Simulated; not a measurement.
# Ir2O4, PBE +U with spin-orbit coupling: a self-consistent calculation at fixed positions

Program: an electronic-structure code (development build), plane waves with its own PAW datasets. The cell is a known structure type with other elements put in, at an estimated volume. It was generated, and needn't be a real material.

## Input

Lengths are in Å, energies in eV and positions fractional. Keys for the starting density, mixing and convergence are left out.

```yaml
crystal:
  lattice:
    - [4.57646709, 0.0, 0.0]
    - [0.0, 4.57646709, 0.0]
    - [0.0, 0.0, 3.00834831]
  atoms:
    - { symbol: Ir, position: [0.0, 0.0, 0.0] }
    - { symbol: Ir, position: [0.5, 0.5, 0.5] }
    - { symbol: O, position: [0.304, 0.304, 0.0] }
    - { symbol: O, position: [0.696, 0.696, 0.0] }
    - { symbol: O, position: [0.804, 0.196, 0.5] }
    - { symbol: O, position: [0.196, 0.804, 0.5] }
kpoints:
  mp_grid: { grid: [4, 4, 6], shift: [0.5, 0.5, 0.5] }
magnetization:
  noncollinear: true
  spin_orbit: true
scf:
  occupations: { method: fermi_dirac }
hamiltonian:
  pseudopotentials: { kind: paw_fr }
  xc: pbe
  hubbard:
    projectors: all-electron-ortho-atomic
    sites: [{ species: Ir, l: d, u: 4.59, j: 0.3 }]
    double_counting: amf
basis:
  ecutwfc: 420
```

## Result

- Free energy: -26201.5909 eV per cell, -4366.9318 eV per atom (its zero depends on the PAW datasets)
- Energy extrapolated to zero smearing: -26201.5507 eV per cell
- Valence electrons: 58
- k-points at the start of the run: 9
- Spin: spinor wavefunctions, with every site's spin moment under 0.01 μB

Electrons near each atom are the smooth valence density's integral over a sphere (radii in Å: Ir 1.40, O 0.95). The spheres may overlap, only waves up to 11 Å⁻¹ are summed, and the values aren't ionic charges.

| Atom | Electrons |
|---|---|
| Ir 1 | 16.67 |
| Ir 2 | 16.67 |
| O 3 | 5.83 |
| O 4 | 5.83 |
| O 5 | 5.83 |
| O 6 | 5.83 |

Eigenvalues of the Hubbard occupation matrices (spin and orbital together):

- Ir 1 5d: 0.38 0.38 0.40 0.40 0.77 0.77 0.95 0.95 0.98 0.98
- Ir 2 5d: 0.38 0.38 0.40 0.40 0.77 0.77 0.95 0.95 0.98 0.98

Long-wave Fourier components of the smooth valence density, as its integral over the cell times exp(-iG·r), in electrons:

| h k l | d, Å | Re | Im |
|---|---|---|---|
| 1 1 0 | 3.236 | 22.8 | 0.00 |
| 1 -1 0 | 3.236 | 22.8 | 0.00 |
| 0 1 1 | 2.514 | 11.0 | 0.00 |
| 0 1 -1 | 2.514 | 11.0 | 0.00 |
| 1 0 1 | 2.514 | 11.0 | 0.00 |
| 1 0 -1 | 2.514 | 11.0 | 0.00 |
| 0 2 0 | 2.288 | 3.29 | 0.00 |
| 2 0 0 | 2.288 | 3.29 | 0.00 |
| 1 1 1 | 2.203 | -12.0 | 0.00 |
| 1 1 -1 | 2.203 | -12.0 | 0.00 |
| 1 -1 1 | 2.203 | 12.0 | 0.00 |
| 1 -1 -1 | 2.203 | 12.0 | 0.00 |
| 1 2 0 | 2.047 | 7.40 | 0.00 |
| 1 -2 0 | 2.047 | -7.40 | 0.00 |

A later search on this cell and these settings reached a lower state, so the state above isn't the ground state.
